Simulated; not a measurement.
# Ir6Hf2B8, r2SCAN: a self-consistent calculation at fixed positions

Program: an electronic-structure code (development build), plane waves with its own PAW datasets. The cell is strained, with displaced atoms. It was generated, and needn't be a real material.

## Input

Lengths are in Å, energies in eV and positions fractional. Keys for the starting density, mixing and convergence are left out.

```yaml
crystal:
  lattice:
    - [7.566868, 0.015714, -0.0058]
    - [-3.769825, 6.546262, -0.001145]
    - [-0.002679, -0.002158, 3.498066]
  atoms:
    - { symbol: Ir, position: [0.062135, 0.304482, 0.23377] }
    - { symbol: Ir, position: [0.761466, 0.085888, 0.733407] }
    - { symbol: Ir, position: [0.663913, 0.752532, 0.258483] }
    - { symbol: Ir, position: [0.937241, 0.668031, 0.735991] }
    - { symbol: Ir, position: [0.244838, 0.918134, 0.248757] }
    - { symbol: Ir, position: [0.336255, 0.263867, 0.764711] }
    - { symbol: Hf, position: [0.334287, 0.665913, 0.728103] }
    - { symbol: Hf, position: [0.657812, 0.329585, 0.254114] }
    - { symbol: B, position: [0.991099, 0.989584, 0.023808] }
    - { symbol: B, position: [0.000453, 0.995052, 0.492096] }
    - { symbol: B, position: [0.379847, 0.430692, 0.264898] }
    - { symbol: B, position: [0.963882, 0.408195, 0.737835] }
    - { symbol: B, position: [0.565434, 0.983949, 0.244039] }
    - { symbol: B, position: [0.609727, 0.545046, 0.761802] }
    - { symbol: B, position: [0.034006, 0.597371, 0.261736] }
    - { symbol: B, position: [0.433342, 0.045903, 0.728442] }
kpoints:
  mp_grid: { grid: [3, 3, 5], shift: [0.0, 0.0, 0.0] }
magnetization:
  spin_polarized: false
scf:
  occupations: { method: fermi_dirac }
  lower_state_search: "off"
hamiltonian:
  pseudopotentials: { kind: paw }
  xc: r2scan
basis:
  ecutwfc: 500
```

## Result

- Free energy: -104418.3558 eV per cell, -6526.1472 eV per atom (its zero depends on the PAW datasets)
- Energy extrapolated to zero smearing: -104418.2909 eV per cell
- Valence electrons: 178
- k-points at the start of the run: 23
- Spin: not polarised

Electrons near each atom are the smooth valence density's integral over a sphere (radii in Å: Ir 1.40, Hf 1.40, B 1.15). The spheres may overlap, only waves up to 11 Å⁻¹ are summed, and the values aren't ionic charges.

| Atom | Electrons |
|---|---|
| Ir 1 | 16.53 |
| Ir 2 | 16.51 |
| Ir 3 | 16.35 |
| Ir 4 | 16.65 |
| Ir 5 | 16.54 |
| Ir 6 | 16.63 |
| Hf 7 | 24.09 |
| Hf 8 | 24.21 |
| B 9 | 3.20 |
| B 10 | 3.19 |
| B 11 | 3.32 |
| B 12 | 3.32 |
| B 13 | 3.20 |
| B 14 | 3.16 |
| B 15 | 3.37 |
| B 16 | 3.20 |

Long-wave Fourier components of the smooth valence density, as the integral over the cell of the density times exp(-iG·r), in electrons:

| h k l | d, Å | Re | Im |
|---|---|---|---|
| 1 0 0 | 6.565 | -9.37 | -0.53 |
| 0 1 0 | 6.554 | -9.60 | -2.19 |
| 1 -1 0 | 6.542 | -10.3 | 0.49 |
| 1 1 0 | 3.791 | 14.4 | 1.43 |
| 2 -1 0 | 3.783 | 5.36 | 0.38 |
| 1 -2 0 | 3.777 | 8.63 | 4.31 |
| 0 0 1 | 3.498 | -4.10 | -0.70 |
| 2 0 0 | 3.283 | -24.3 | 0.33 |
| 0 2 0 | 3.277 | -34.3 | -0.93 |
| 2 -2 0 | 3.271 | -33.3 | 4.58 |
| 1 0 -1 | 3.090 | -16.6 | -2.02 |
| 0 1 -1 | 3.088 | 17.9 | -0.48 |
| 1 -1 -1 | 3.086 | 19.9 | 0.16 |
| 1 0 1 | 3.085 | 19.1 | -0.20 |

This state isn't known to be the ground state.
